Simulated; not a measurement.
# Bi2O2I2, a composed functional: a self-consistent calculation at fixed positions

Program: an electronic-structure code (development build), plane waves with its own PAW datasets. The cell is strained, with displaced atoms. It was generated, and needn't be a real material.

## Input

Lengths are in Å, energies in eV and positions fractional. Keys for the starting density, mixing and convergence are left out.

```yaml
crystal:
  lattice:
    - [4.170085, -0.015236, -0.080314]
    - [-0.015236, 4.096299, 0.059925]
    - [-0.14158, 0.105637, 7.245522]
  atoms:
    - { symbol: Bi, position: [0.926517, 0.430443, 0.158005] }
    - { symbol: Bi, position: [0.548942, 0.007739, 0.881091] }
    - { symbol: O, position: [0.000666, 0.934728, 0.975212] }
    - { symbol: O, position: [0.468059, 0.46909, 0.97274] }
    - { symbol: I, position: [0.973454, 0.469093, 0.711476] }
    - { symbol: I, position: [0.497212, 0.068563, 0.336154] }
kpoints:
  mp_grid: { grid: [4, 5, 3], shift: [0.0, 0.0, 0.0] }
magnetization:
  spin_polarized: false
scf:
  occupations: { method: fermi_dirac }
  lower_state_search: "off"
hamiltonian:
  pseudopotentials: { kind: paw }
  xc: { exchange: pbe, correlation: pbe }
basis:
  ecutwfc: 420
```

## Result

- Free energy: -40949.4965 eV per cell, -6824.9161 eV per atom (its zero depends on the PAW datasets)
- Energy extrapolated to zero smearing: -40949.4962 eV per cell
- Valence electrons: 76
- k-points at the start of the run: 31
- Spin: not polarised

Electrons near each atom are the smooth valence density's integral over a sphere (radii in Å: Bi 1.40, O 0.95, I 1.40). The spheres may overlap, only waves up to 11 Å⁻¹ are summed, and the values aren't ionic charges.

| Atom | Electrons |
|---|---|
| Bi 1 | 12.79 |
| Bi 2 | 13.11 |
| O 3 | 5.72 |
| O 4 | 5.73 |
| I 5 | 15.25 |
| I 6 | 15.24 |

Long-wave Fourier components of the smooth valence density, as its integral over the cell times exp(-iG·r), in electrons:

| h k l | d, Å | Re | Im |
|---|---|---|---|
| 0 0 1 | 7.239 | 16.4 | 1.67 |
| 1 0 0 | 4.168 | -0.64 | 8.50 |
| 0 1 0 | 4.095 | -0.35 | -11.4 |
| 1 0 -1 | 3.674 | 1.75 | -5.22 |
| 0 0 2 | 3.620 | -9.58 | 8.71 |
| 0 1 1 | 3.609 | -5.90 | -5.38 |
| 1 0 1 | 3.553 | 1.02 | 10.9 |
| 0 1 -1 | 3.521 | 4.25 | 8.45 |
| 1 -1 0 | 2.930 | -25.4 | -4.02 |
| 1 1 0 | 2.911 | -22.0 | 0.60 |
| 1 0 -2 | 2.787 | -8.68 | 22.4 |
| 1 -1 -1 | 2.763 | 10.5 | 0.85 |
| 0 1 2 | 2.752 | 6.97 | 30.1 |
| 1 1 -1 | 2.707 | 7.14 | 1.59 |

This state isn't known to be the ground state.
